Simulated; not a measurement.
# Np2O4, PBE: a self-consistent calculation at fixed positions

Program: an electronic-structure code (development build), plane waves with its own PAW datasets. The cell matches entry 9009025 of the Crystallography Open Database, at 1.011 times its volume per atom.

## Input

Lengths are in Å, energies in eV and positions fractional. Keys for the starting density, mixing and convergence are left out.

```yaml
crystal:
  lattice:
    - [0.0, 2.72696185, 2.72696185]
    - [2.72696185, 0.0, 2.72696185]
    - [5.4539237, 5.4539237, 0.0]
  atoms:
    - { symbol: Np, position: [0.0, 0.0, 0.0] }
    - { symbol: Np, position: [0.0, 0.0, 0.5] }
    - { symbol: O, position: [0.25, 0.25, 0.125] }
    - { symbol: O, position: [0.25, 0.25, 0.625] }
    - { symbol: O, position: [0.75, 0.75, 0.375] }
    - { symbol: O, position: [0.75, 0.75, 0.875] }
kpoints:
  mp_grid: { grid: [6, 6, 3], shift: [0.0, 0.0, 0.5] }
magnetization:
  spin_polarized: true
scf:
  occupations: { method: fermi_dirac }
hamiltonian:
  pseudopotentials: { kind: paw }
  xc: pbe
basis:
  ecutwfc: 420
```

## Result

- Free energy: -31408.0891 eV per cell, -5234.6815 eV per atom (its zero depends on the PAW datasets)
- Energy extrapolated to zero smearing: -31407.9274 eV per cell
- Valence electrons: 54
- k-points at the start of the run: 56 (the crystal's symmetry wasn't imposed)
- Spin: collinear
- Total spin moment of the cell: about 6.0 μB

Electrons near each atom are the smooth valence density's integral over a sphere (radii in Å: Np 1.40, O 0.95). The spheres may overlap, only waves up to 11 Å⁻¹ are summed, and the values aren't ionic charges. The spin moments are the program's own, from other spheres that don't overlap.

| Atom | Electrons | Spin moment, μB |
|---|---|---|
| Np 1 | 12.12 | 2.73 |
| Np 2 | 12.12 | 2.73 |
| O 3 | 5.71 | -0.08 |
| O 4 | 5.71 | -0.08 |
| O 5 | 5.71 | -0.08 |
| O 6 | 5.71 | -0.08 |

Long-wave Fourier components of the smooth valence density, as the integral over the cell of the density times exp(-iG·r), in electrons:

| h k l | d, Å | Re | Im |
|---|---|---|---|
| 0 0 2 | 3.149 | 14.0 | 0.00 |
| 0 1 0 | 3.149 | 14.0 | 0.00 |
| 1 0 0 | 3.149 | 14.0 | 0.00 |
| 1 1 2 | 3.149 | 14.0 | 0.00 |
| 0 1 2 | 2.727 | -5.64 | 0.00 |
| 1 0 2 | 2.727 | -5.64 | 0.00 |
| 1 1 0 | 2.727 | -5.64 | 0.00 |
| 1 2 2 | 1.928 | 16.7 | 0.00 |
| 2 1 2 | 1.928 | 16.7 | 0.00 |
| 0 1 -2 | 1.928 | 16.7 | 0.00 |
| 1 0 -2 | 1.928 | 16.7 | 0.00 |
| 1 1 4 | 1.928 | 16.7 | 0.00 |
| 1 -1 0 | 1.928 | 16.7 | 0.00 |
| 0 1 4 | 1.644 | 2.80 | 0.00 |

This state isn't known to be the ground state. An open f shell has many self-consistent states, and a run often ends in a higher one.
